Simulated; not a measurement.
# Co2Sb2, PBE +U: a self-consistent calculation at fixed positions

Program: an electronic-structure code (development build), plane waves with its own PAW datasets. The cell is a known structure type with other elements put in, at an estimated volume. It was generated, and needn't be a real material.

## Input

Lengths are in Å, energies in eV and positions fractional. Keys for the starting density, mixing and convergence are left out.

```yaml
crystal:
  lattice:
    - [2.72063126, 2.72063126, 0.0]
    - [-2.72063126, 2.72063126, 0.0]
    - [0.0, 0.0, 5.44126252]
  atoms:
    - { symbol: Co, position: [0.0, 0.0, 0.0], spin: 4.0 }
    - { symbol: Co, position: [0.5, 0.5, 0.5], spin: 4.0 }
    - { symbol: Sb, position: [0.0, 0.0, 0.5] }
    - { symbol: Sb, position: [0.5, 0.5, 0.0] }
kpoints:
  mp_grid: { grid: [5, 5, 4], shift: [0.0, 0.0, 0.5] }
magnetization:
  spin_polarized: true
scf:
  occupations: { method: gaussian, width: 0.0274 }
hamiltonian:
  pseudopotentials: { kind: paw }
  xc: pbe
  hubbard:
    projectors: all-electron-ortho-atomic
    sites: [{ species: Co, l: d, u_eff: 6.16 }]
basis:
  ecutwfc: 420
```

## Result

- Free energy: -23215.1779 eV per cell, -5803.7945 eV per atom (its zero depends on the PAW datasets)
- Energy extrapolated to zero smearing: -23215.1777 eV per cell
- Valence electrons: 64
- k-points at the start of the run: 50 (the crystal's symmetry wasn't imposed)
- Spin: collinear
- Total spin moment of the cell: about 3.8 μB

Electrons near each atom are the smooth valence density's integral over a sphere (radii in Å: Co 1.39, Sb 1.40). The spheres may overlap, only waves up to 11 Å⁻¹ are summed, and the values aren't ionic charges. The spin moments are the program's own, from other spheres that don't overlap.

| Atom | Electrons | Spin moment, μB |
|---|---|---|
| Co 1 | 16.40 | 1.94 |
| Co 2 | 16.40 | 1.94 |
| Sb 3 | 13.20 | -0.05 |
| Sb 4 | 13.20 | -0.05 |

Long-wave Fourier components of the smooth valence density, as the integral over the cell of the density times exp(-iG·r), in electrons:

| h k l | d, Å | Re | Im |
|---|---|---|---|
| 1 0 1 | 3.142 | 7.34 | 0.00 |
| 1 0 -1 | 3.142 | 7.36 | 0.00 |
| 0 1 1 | 3.142 | 7.34 | 0.00 |
| 0 1 -1 | 3.142 | 7.36 | 0.00 |
| 0 0 2 | 2.721 | 40.1 | 0.00 |
| 1 1 0 | 2.721 | 40.1 | 0.00 |
| 1 -1 0 | 2.721 | 40.0 | 0.00 |
| 2 0 0 | 1.924 | 29.8 | 0.00 |
| 0 2 0 | 1.924 | 29.8 | 0.00 |
| 1 1 2 | 1.924 | 29.6 | 0.00 |
| 1 1 -2 | 1.924 | 29.8 | 0.00 |
| 1 -1 2 | 1.924 | 29.7 | 0.00 |
| 1 -1 -2 | 1.924 | 29.7 | 0.00 |
| 2 1 1 | 1.641 | 6.84 | 0.00 |

This state isn't known to be the ground state.
